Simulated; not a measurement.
# Pt2Sn4, r2SCAN: a self-consistent calculation at fixed positions

Program: an electronic-structure code (development build), plane waves with its own PAW datasets. The cell is a known structure type with other elements put in, at an estimated volume, with no exact symmetry. It was generated, and needn't be a real material.

## Input

Lengths are in Å, energies in eV and positions fractional. Keys for the starting density, mixing and convergence are left out.

```yaml
crystal:
  lattice:
    - [-6.68871687, 3.30576614, 3.30744715]
    - [3.36837926, 0.03431778, 3.32117102]
    - [3.3805377, 3.35596634, 0.02215934]
  atoms:
    - { symbol: Pt, position: [0.990592, 0.026526, 0.016448] }
    - { symbol: Pt, position: [0.496338, 0.50045, 0.496563] }
    - { symbol: Sn, position: [0.117377, 0.396543, 0.352894] }
    - { symbol: Sn, position: [0.618255, 0.891517, 0.866649] }
    - { symbol: Sn, position: [0.366764, 0.166422, 0.082427] }
    - { symbol: Sn, position: [0.873336, 0.624472, 0.642644] }
kpoints:
  mp_grid: { grid: [3, 5, 5], shift: [0.5, 0.5, 0.0] }
magnetization:
  spin_polarized: false
scf:
  occupations: { method: fermi_dirac }
  lower_state_search: "off"
hamiltonian:
  pseudopotentials: { kind: paw }
  xc: r2scan
basis:
  ecutwfc: 500
```

## Result

- Free energy: -49230.3694 eV per cell, -8205.0616 eV per atom (its zero depends on the PAW datasets)
- Energy extrapolated to zero smearing: -49230.3370 eV per cell
- Valence electrons: 92
- k-points at the start of the run: 38
- Spin: not polarised

Electrons near each atom are the smooth valence density's integral over a sphere (radii in Å: Pt 1.40, Sn 1.40). The spheres may overlap, only waves up to 11 Å⁻¹ are summed, and the values aren't ionic charges.

| Atom | Electrons |
|---|---|
| Pt 1 | 17.01 |
| Pt 2 | 16.98 |
| Sn 3 | 12.16 |
| Sn 4 | 12.15 |
| Sn 5 | 12.15 |
| Sn 6 | 12.17 |

Long-wave Fourier components of the smooth valence density, as its integral over the cell times exp(-iG·r), in electrons:

| h k l | d, Å | Re | Im |
|---|---|---|---|
| 1 0 0 | 7.677 | 0.40 | 0.30 |
| 1 -1 -1 | 4.066 | -1.58 | 4.11 |
| 0 0 1 | 4.025 | 3.01 | 0.61 |
| 0 1 0 | 3.995 | -2.44 | -3.56 |
| 0 1 1 | 3.885 | 25.5 | -3.26 |
| 1 0 -1 | 3.850 | 26.3 | 2.43 |
| 2 0 0 | 3.838 | 26.8 | 2.19 |
| 1 -1 0 | 3.832 | 25.9 | 3.49 |
| 2 -1 -1 | 3.359 | -12.3 | 0.84 |
| 1 0 1 | 3.335 | -10.9 | -4.35 |
| 1 1 0 | 3.312 | -11.3 | 1.97 |
| 1 1 1 | 3.071 | -1.53 | -3.39 |
| 2 0 -1 | 3.055 | 1.93 | 3.41 |
| 2 -1 0 | 3.050 | -2.33 | 0.46 |

This state isn't known to be the ground state.
